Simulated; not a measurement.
# K4Na4Li4, r2SCAN: a self-consistent calculation at fixed positions

Program: an electronic-structure code (development build), plane waves with its own PAW datasets. The cell is a known structure type with other elements put in, then strained and with its atoms displaced. It was generated, and needn't be a real material.

## Input

Lengths are in Å, energies in eV and positions fractional. Keys for the starting density, mixing and convergence are left out.

```yaml
crystal:
  lattice:
    - [7.999433, -0.002145, -0.008916]
    - [-0.001281, 4.767231, 0.003396]
    - [-0.009683, 0.006173, 8.664044]
  atoms:
    - { symbol: K, position: [0.23491, 0.256889, 0.880975] }
    - { symbol: K, position: [0.236586, 0.745195, 0.380786] }
    - { symbol: K, position: [0.756028, 0.236804, 0.623505] }
    - { symbol: K, position: [0.743212, 0.702717, 0.124448] }
    - { symbol: Na, position: [0.015749, 0.276235, 0.198393] }
    - { symbol: Na, position: [0.476557, 0.774148, 0.69091] }
    - { symbol: Na, position: [0.540532, 0.252412, 0.291159] }
    - { symbol: Na, position: [0.996814, 0.771234, 0.798612] }
    - { symbol: Li, position: [0.164638, 0.229355, 0.561599] }
    - { symbol: Li, position: [0.323734, 0.743348, 0.083016] }
    - { symbol: Li, position: [0.679991, 0.263668, 0.949353] }
    - { symbol: Li, position: [0.834679, 0.754997, 0.42039] }
kpoints:
  mp_grid: { grid: [3, 4, 2], shift: [0.0, 0.5, 0.0] }
magnetization:
  spin_polarized: false
scf:
  occupations: { method: fermi_dirac }
  lower_state_search: "off"
hamiltonian:
  pseudopotentials: { kind: paw }
  xc: r2scan
basis:
  ecutwfc: 500
```

## Result

- Free energy: -12939.1997 eV per cell, -1078.2666 eV per atom (its zero depends on the PAW datasets)
- Energy extrapolated to zero smearing: -12939.1119 eV per cell
- Valence electrons: 84
- k-points at the start of the run: 12
- Spin: not polarised

Electrons near each atom are the smooth valence density's integral over a sphere (radii in Å: K 1.40, Na 1.40, Li 1.40). The spheres may overlap, only waves up to 11 Å⁻¹ are summed, and the values aren't ionic charges.

| Atom | Electrons |
|---|---|
| K 1 | 7.90 |
| K 2 | 7.91 |
| K 3 | 7.89 |
| K 4 | 7.92 |
| Na 5 | 8.32 |
| Na 6 | 8.28 |
| Na 7 | 8.31 |
| Na 8 | 8.31 |
| Li 9 | 2.49 |
| Li 10 | 2.47 |
| Li 11 | 2.48 |
| Li 12 | 2.49 |

Long-wave Fourier components of the smooth valence density, as its integral over the cell times exp(-iG·r), in electrons:

| h k l | d, Å | Re | Im |
|---|---|---|---|
| 0 0 1 | 8.664 | 0.01 | -1.08 |
| 1 0 0 | 7.999 | 2.12 | 0.31 |
| 1 0 -1 | 5.884 | 3.03 | -0.80 |
| 1 0 1 | 5.871 | 7.44 | 0.72 |
| 0 1 0 | 4.767 | -1.00 | -0.33 |
| 0 0 2 | 4.332 | -17.3 | -1.91 |
| 0 1 1 | 4.179 | -10.1 | 3.44 |
| 0 1 -1 | 4.174 | 4.61 | -6.33 |
| 1 -1 0 | 4.096 | -3.38 | -0.55 |
| 1 1 0 | 4.094 | 1.65 | -1.74 |
| 2 0 0 | 4.000 | -0.74 | -4.73 |
| 1 0 -2 | 3.813 | -16.2 | -3.44 |
| 1 0 2 | 3.806 | 16.0 | 1.84 |
| 1 -1 -1 | 3.707 | 13.5 | -2.47 |

This state isn't known to be the ground state.
